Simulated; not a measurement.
# NbP, BLYP: a self-consistent calculation at fixed positions

Program: an electronic-structure code (development build), plane waves with its own PAW datasets. The cell is a known structure type with other elements put in, at an estimated volume. It was generated, and needn't be a real material.

## Input

Lengths are in Å, energies in eV and positions fractional. Keys for the starting density, mixing and convergence are left out.

```yaml
crystal:
  lattice:
    - [0.0, 2.72242282, 2.72242282]
    - [2.72242282, 0.0, 2.72242282]
    - [2.72242282, 2.72242282, 0.0]
  atoms:
    - { symbol: Nb, position: [0.0, 0.0, 0.0] }
    - { symbol: P, position: [0.25, 0.25, 0.25] }
kpoints:
  mp_grid: { grid: [6, 6, 6], shift: [0.0, 0.0, 0.0] }
magnetization:
  spin_polarized: false
scf:
  occupations: { method: fermi_dirac }
  lower_state_search: "off"
hamiltonian:
  pseudopotentials: { kind: paw }
  xc: blyp
basis:
  ecutwfc: 420
```

## Result

- Free energy: -5325.0865 eV per cell, -2662.5433 eV per atom (its zero depends on the PAW datasets)
- Energy extrapolated to zero smearing: -5325.0519 eV per cell
- Valence electrons: 18
- k-points at the start of the run: 16
- Spin: not polarised

Electrons near each atom are the smooth valence density's integral over a sphere (radii in Å: Nb 1.40, P 1.39). The spheres may overlap, only waves up to 11 Å⁻¹ are summed, and the values aren't ionic charges.

| Atom | Electrons |
|---|---|
| Nb 1 | 11.60 |
| P 2 | 5.22 |

Long-wave Fourier components of the smooth valence density, as its integral over the cell times exp(-iG·r), in electrons:

| h k l | d, Å | Re | Im |
|---|---|---|---|
| 0 0 1 | 3.144 | 7.12 | -2.05 |
| 0 1 0 | 3.144 | 7.12 | -2.05 |
| 1 0 0 | 3.144 | 7.12 | -2.05 |
| 1 1 1 | 3.144 | 7.12 | 2.05 |
| 0 1 1 | 2.722 | 4.58 | 0.00 |
| 1 0 1 | 2.722 | 4.58 | 0.00 |
| 1 1 0 | 2.722 | 4.58 | 0.00 |
| 0 1 -1 | 1.925 | 3.74 | 0.00 |
| 1 0 -1 | 1.925 | 3.74 | 0.00 |
| 1 1 2 | 1.925 | 3.74 | 0.00 |
| 1 2 1 | 1.925 | 3.74 | 0.00 |
| 1 -1 0 | 1.925 | 3.74 | 0.00 |
| 2 1 1 | 1.925 | 3.74 | 0.00 |
| 0 1 2 | 1.642 | 2.35 | -0.14 |

This state isn't known to be the ground state.
